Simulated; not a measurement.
# Ge4Rh4Lu4, r2SCAN +U: a self-consistent calculation at fixed positions

Program: an electronic-structure code (development build), plane waves with its own PAW datasets. The cell is strained, with displaced atoms. It was generated, and needn't be a real material.

## Input

Lengths are in Å, energies in eV and positions fractional. Keys for the starting density, mixing and convergence are left out.

```yaml
crystal:
  lattice:
    - [6.846921, 0.000202, 0.007576]
    - [0.000127, 4.282324, -0.009672]
    - [0.008427, -0.01719, 7.588805]
  atoms:
    - { symbol: Ge, position: [0.781721, 0.26371, 0.59691] }
    - { symbol: Ge, position: [0.724922, 0.730373, 0.117314] }
    - { symbol: Ge, position: [0.293737, 0.250977, 0.89362] }
    - { symbol: Ge, position: [0.198621, 0.731637, 0.386891] }
    - { symbol: Rh, position: [0.171614, 0.246882, 0.558835] }
    - { symbol: Rh, position: [0.331408, 0.755427, 0.068013] }
    - { symbol: Rh, position: [0.664865, 0.248859, 0.927559] }
    - { symbol: Rh, position: [0.842691, 0.737315, 0.437776] }
    - { symbol: Lu, position: [0.499107, 0.253028, 0.293686] }
    - { symbol: Lu, position: [0.007277, 0.756239, 0.796759] }
    - { symbol: Lu, position: [0.017122, 0.244711, 0.193547] }
    - { symbol: Lu, position: [0.494716, 0.737314, 0.698598] }
kpoints:
  mp_grid: { grid: [3, 4, 3], shift: [0.0, 0.5, 0.0] }
magnetization:
  spin_polarized: false
scf:
  occupations: { method: cold, width: 0.2029 }
  lower_state_search: "off"
hamiltonian:
  pseudopotentials: { kind: paw }
  xc: r2scan
  hubbard:
    projectors: all-electron-ortho-atomic
    sites: [{ species: Rh, l: d, u: 4.73, j: 0.97 }]
basis:
  ecutwfc: 500
```

## Result

- Free energy: -101849.7675 eV per cell, -8487.4806 eV per atom (its zero depends on the PAW datasets)
- Energy extrapolated to zero smearing: -101849.7620 eV per cell
- Valence electrons: 224
- k-points at the start of the run: 18
- Spin: not polarised

Electrons near each atom are the smooth valence density's integral over a sphere (radii in Å: Ge 1.40, Rh 1.40, Lu 1.40). The spheres may overlap, only waves up to 11 Å⁻¹ are summed, and the values aren't ionic charges.

| Atom | Electrons |
|---|---|
| Ge 1 | 13.20 |
| Ge 2 | 13.12 |
| Ge 3 | 13.22 |
| Ge 4 | 13.29 |
| Rh 5 | 16.51 |
| Rh 6 | 16.52 |
| Rh 7 | 16.47 |
| Rh 8 | 16.57 |
| Lu 9 | 22.85 |
| Lu 10 | 22.84 |
| Lu 11 | 22.86 |
| Lu 12 | 22.84 |

Eigenvalues of the Hubbard occupation matrices (for one spin):

- Rh 5 4d: 0.82 0.83 0.85 0.87 0.89
- Rh 6 4d: 0.82 0.84 0.85 0.87 0.89
- Rh 7 4d: 0.81 0.84 0.85 0.87 0.89
- Rh 8 4d: 0.82 0.83 0.85 0.88 0.89

Long-wave Fourier components of the smooth valence density, as the integral over the cell of the density times exp(-iG·r), in electrons:

| h k l | d, Å | Re | Im |
|---|---|---|---|
| 0 0 1 | 7.589 | -0.31 | -1.53 |
| 1 0 0 | 6.847 | 1.34 | -4.56 |
| 1 0 1 | 5.089 | -10.6 | -3.68 |
| 1 0 -1 | 5.078 | -8.22 | 0.23 |
| 0 1 0 | 4.282 | -4.58 | -0.28 |
| 0 0 2 | 3.794 | -19.1 | -2.28 |
| 0 1 -1 | 3.737 | 28.5 | -2.02 |
| 0 1 1 | 3.722 | -22.7 | -1.02 |
| 1 1 0 | 3.631 | 1.53 | 1.49 |
| 1 -1 0 | 3.631 | 2.91 | -6.23 |
| 2 0 0 | 3.424 | 13.0 | -3.48 |
| 1 0 2 | 3.322 | 10.9 | 2.62 |
| 1 0 -2 | 3.316 | -5.22 | 1.87 |
| 1 -1 1 | 3.281 | -5.44 | -1.83 |

This state isn't known to be the ground state.
